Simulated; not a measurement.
# Ca2Br4O8, r2SCAN: a self-consistent calculation at fixed positions

Program: an electronic-structure code (development build), plane waves with its own PAW datasets. The cell is a known structure type with other elements put in, at an estimated volume. It was generated, and needn't be a real material.

## Input

Lengths are in Å, energies in eV and positions fractional. Keys for the starting density, mixing and convergence are left out.

```yaml
crystal:
  lattice:
    - [6.834198, 0.0, 0.0]
    - [-2.316724, 6.17663, 0.0]
    - [-0.54459, -1.485052, 8.727871]
  atoms:
    - { symbol: Ca, position: [0.1188, 0.986, 0.2615] }
    - { symbol: Ca, position: [0.8812, 0.014, 0.7385] }
    - { symbol: Br, position: [0.291, 0.7223, 0.0504] }
    - { symbol: Br, position: [0.709, 0.2777, 0.9496] }
    - { symbol: Br, position: [0.7505, 0.7607, 0.413] }
    - { symbol: Br, position: [0.2495, 0.2393, 0.587] }
    - { symbol: O, position: [0.8177, 0.8129, 0.0434] }
    - { symbol: O, position: [0.1823, 0.1871, 0.9566] }
    - { symbol: O, position: [0.9848, 0.2895, 0.2715] }
    - { symbol: O, position: [0.0152, 0.7105, 0.7285] }
    - { symbol: O, position: [0.4788, 0.2409, 0.2663] }
    - { symbol: O, position: [0.5212, 0.7591, 0.7337] }
    - { symbol: O, position: [0.2493, 0.7491, 0.4154] }
    - { symbol: O, position: [0.7507, 0.2509, 0.5846] }
kpoints:
  mp_grid: { grid: [3, 3, 2], shift: [0.0, 0.0, 0.0] }
magnetization:
  spin_polarized: false
scf:
  occupations: { method: fermi_dirac }
  lower_state_search: "off"
hamiltonian:
  pseudopotentials: { kind: paw }
  xc: r2scan
basis:
  ecutwfc: 500
```

## Result

- Free energy: -19324.9386 eV per cell, -1380.3528 eV per atom (its zero depends on the PAW datasets)
- Energy extrapolated to zero smearing: -19324.1904 eV per cell
- Valence electrons: 96
- k-points at the start of the run: 10
- Spin: not polarised

Electrons near each atom are the smooth valence density's integral over a sphere (radii in Å: Ca 1.40, Br 1.40, O 0.95). The spheres may overlap, only waves up to 11 Å⁻¹ are summed, and the values aren't ionic charges.

| Atom | Electrons |
|---|---|
| Ca 1 | 8.35 |
| Ca 2 | 8.35 |
| Br 3 | 5.68 |
| Br 4 | 5.68 |
| Br 5 | 5.78 |
| Br 6 | 5.78 |
| O 7 | 5.17 |
| O 8 | 5.17 |
| O 9 | 5.14 |
| O 10 | 5.14 |
| O 11 | 5.16 |
| O 12 | 5.16 |
| O 13 | 5.13 |
| O 14 | 5.13 |

Long-wave Fourier components of the smooth valence density, as its integral over the cell times exp(-iG·r), in electrons:

| h k l | d, Å | Re | Im |
|---|---|---|---|
| 0 0 1 | 8.728 | -1.73 | 0.00 |
| 1 0 0 | 6.355 | 14.0 | 0.00 |
| 0 1 0 | 6.089 | 17.1 | 0.00 |
| 1 -1 0 | 5.509 | 8.68 | 0.00 |
| 1 0 -1 | 5.451 | 12.1 | 0.00 |
| 0 1 -1 | 5.440 | 4.16 | 0.00 |
| 1 0 1 | 4.872 | -10.5 | 0.00 |
| 1 -1 1 | 4.768 | -7.50 | 0.00 |
| 0 1 1 | 4.642 | -2.51 | 0.00 |
| 1 -1 -1 | 4.557 | 12.9 | 0.00 |
| 0 0 2 | 4.364 | -8.92 | 0.00 |
| 0 1 -2 | 3.868 | -7.06 | 0.00 |
| 1 0 -2 | 3.812 | -10.5 | 0.00 |
| 1 1 0 | 3.766 | 10.1 | 0.00 |

This state isn't known to be the ground state.
